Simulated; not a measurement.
# Pb3I4F4, a composed functional: a self-consistent calculation at fixed positions

Program: an electronic-structure code (development build), plane waves with its own PAW datasets. The cell is a crystal's, with a point defect. It was generated, and needn't be a real material.

## Input

Lengths are in Å, energies in eV and positions fractional. Keys for the starting density, mixing and convergence are left out.

```yaml
crystal:
  lattice:
    - [8.294365, 0.052417, -0.006007]
    - [0.026208, 4.20413, -0.022553]
    - [4.140945, -0.020629, 8.564247]
  atoms:
    - { symbol: Pb, position: [0.545451, 0.251979, 0.163161] }
    - { symbol: Pb, position: [0.461398, 0.75376, 0.834554] }
    - { symbol: Pb, position: [0.956063, 0.75351, 0.83589] }
    - { symbol: I, position: [0.292773, 0.251398, 0.666865] }
    - { symbol: I, position: [0.794185, 0.249379, 0.670031] }
    - { symbol: I, position: [0.212789, 0.760079, 0.339509] }
    - { symbol: I, position: [0.698357, 0.744587, 0.335467] }
    - { symbol: F, position: [0.374246, 0.242893, 0.000239] }
    - { symbol: F, position: [0.87406, 0.257998, 0.00143] }
    - { symbol: F, position: [0.118794, 0.73366, 0.005089] }
    - { symbol: F, position: [0.625115, 0.740166, 0.004672] }
kpoints:
  mp_grid: { grid: [3, 4, 2], shift: [0.0, 0.0, 0.5] }
magnetization:
  spin_polarized: false
scf:
  occupations: { method: fermi_dirac }
  lower_state_search: "off"
hamiltonian:
  pseudopotentials: { kind: paw }
  xc: { exchange: slater, correlation: lda }
basis:
  ecutwfc: 420
```

## Result

- Free energy: -67407.1829 eV per cell, -6127.9257 eV per atom (its zero depends on the PAW datasets)
- Energy extrapolated to zero smearing: -67407.0159 eV per cell
- Valence electrons: 138
- k-points at the start of the run: 12
- Spin: not polarised

Electrons near each atom are the smooth valence density's integral over a sphere (radii in Å: Pb 1.40, I 1.40, F 0.96). The spheres may overlap, only waves up to 11 Å⁻¹ are summed, and the values aren't ionic charges.

| Atom | Electrons |
|---|---|
| Pb 1 | 11.79 |
| Pb 2 | 11.77 |
| Pb 3 | 11.78 |
| I 4 | 15.03 |
| I 5 | 15.06 |
| I 6 | 14.95 |
| I 7 | 14.95 |
| F 8 | 6.60 |
| F 9 | 6.61 |
| F 10 | 6.56 |
| F 11 | 6.65 |

Long-wave Fourier components of the smooth valence density, as its integral over the cell times exp(-iG·r), in electrons:

| h k l | d, Å | Re | Im |
|---|---|---|---|
| 0 0 1 | 8.567 | 15.0 | 11.0 |
| 1 0 0 | 7.469 | -12.8 | 3.52 |
| 1 0 1 | 7.461 | -2.76 | 14.1 |
| 1 0 -1 | 4.707 | -6.19 | -6.99 |
| 1 0 2 | 4.701 | 8.14 | 5.34 |
| 0 0 2 | 4.283 | -13.9 | 8.41 |
| 0 1 0 | 4.204 | -0.43 | 9.45 |
| 2 0 1 | 4.147 | -0.97 | 9.31 |
| 0 1 -1 | 3.790 | -19.3 | 3.52 |
| 0 1 1 | 3.758 | 17.1 | 3.76 |
| 2 0 0 | 3.735 | -16.9 | 3.76 |
| 2 0 2 | 3.731 | 17.9 | 3.62 |
| 1 1 0 | 3.689 | 2.15 | 6.18 |
| 1 1 1 | 3.673 | 5.44 | 2.60 |

This state isn't known to be the ground state.
